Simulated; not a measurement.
# W5B6Co2, r2SCAN: a self-consistent calculation at fixed positions

Program: an electronic-structure code (development build), plane waves with its own PAW datasets. The cell is a crystal's, with a point defect. It was generated, and needn't be a real material.

## Input

Lengths are in Å, energies in eV and positions fractional. Keys for the starting density, mixing and convergence are left out.

```yaml
crystal:
  lattice:
    - [3.134355, -0.004445, -0.006922]
    - [1.573076, -4.159572, -0.007969]
    - [0.023404, -0.011486, -10.641281]
  atoms:
    - { symbol: W, position: [0.194457, 0.572965, 0.878454] }
    - { symbol: W, position: [0.804453, 0.372694, 0.402457] }
    - { symbol: W, position: [0.822581, 0.414469, 0.119697] }
    - { symbol: W, position: [0.259193, 0.580513, 0.605487] }
    - { symbol: B, position: [0.877458, 0.168359, 0.888302] }
    - { symbol: B, position: [0.091811, 0.76633, 0.381708] }
    - { symbol: B, position: [0.153893, 0.789849, 0.103457] }
    - { symbol: B, position: [0.990013, 0.133974, 0.60705] }
    - { symbol: W, position: [0.44946, 0.988556, 0.23075] }
    - { symbol: B, position: [0.795436, 0.371132, 0.753859] }
    - { symbol: B, position: [0.247324, 0.554782, 0.249185] }
    - { symbol: Co, position: [0.492144, 0.040943, 0.002316] }
    - { symbol: Co, position: [0.496031, 0.028867, 0.496467] }
kpoints:
  mp_grid: { grid: [6, 4, 2], shift: [0.0, 0.5, 0.0] }
magnetization:
  spin_polarized: false
scf:
  occupations: { method: fermi_dirac, width: 0.0279 }
  lower_state_search: "off"
hamiltonian:
  pseudopotentials: { kind: paw }
  xc: r2scan
basis:
  ecutwfc: 500
```

## Result

- Free energy: -63187.6808 eV per cell, -4860.5908 eV per atom (its zero depends on the PAW datasets)
- Energy extrapolated to zero smearing: -63187.6717 eV per cell
- Valence electrons: 122
- k-points at the start of the run: 24
- Spin: not polarised

Electrons near each atom are the smooth valence density's integral over a sphere (radii in Å: W 1.40, B 1.15, Co 1.39). The spheres may overlap, only waves up to 11 Å⁻¹ are summed, and the values aren't ionic charges.

| Atom | Electrons |
|---|---|
| W 1 | 12.56 |
| W 2 | 12.95 |
| W 3 | 13.16 |
| W 4 | 12.59 |
| B 5 | 3.26 |
| B 6 | 3.33 |
| B 7 | 3.54 |
| B 8 | 3.18 |
| W 9 | 13.20 |
| B 10 | 3.33 |
| B 11 | 3.72 |
| Co 12 | 17.71 |
| Co 13 | 17.89 |

Long-wave Fourier components of the smooth valence density, as its integral over the cell times exp(-iG·r), in electrons:

| h k l | d, Å | Re | Im |
|---|---|---|---|
| 0 0 1 | 10.641 | -0.23 | -13.1 |
| 0 0 2 | 5.321 | 24.5 | -2.61 |
| 0 1 0 | 4.157 | 5.07 | -8.73 |
| 0 1 1 | 3.875 | -5.16 | -9.52 |
| 0 1 -1 | 3.869 | 6.49 | 10.1 |
| 0 0 3 | 3.547 | -8.49 | 5.98 |
| 0 1 2 | 3.279 | 18.5 | -7.82 |
| 0 1 -2 | 3.272 | 14.6 | -5.75 |
| 1 1 0 | 2.936 | -17.5 | 1.58 |
| 1 0 0 | 2.930 | -19.8 | -4.76 |
| 1 1 1 | 2.833 | -19.5 | 8.30 |
| 1 0 1 | 2.827 | 11.1 | 5.04 |
| 1 1 -1 | 2.826 | 10.5 | -6.94 |
| 1 0 -1 | 2.823 | -8.96 | -5.59 |

This state isn't known to be the ground state.
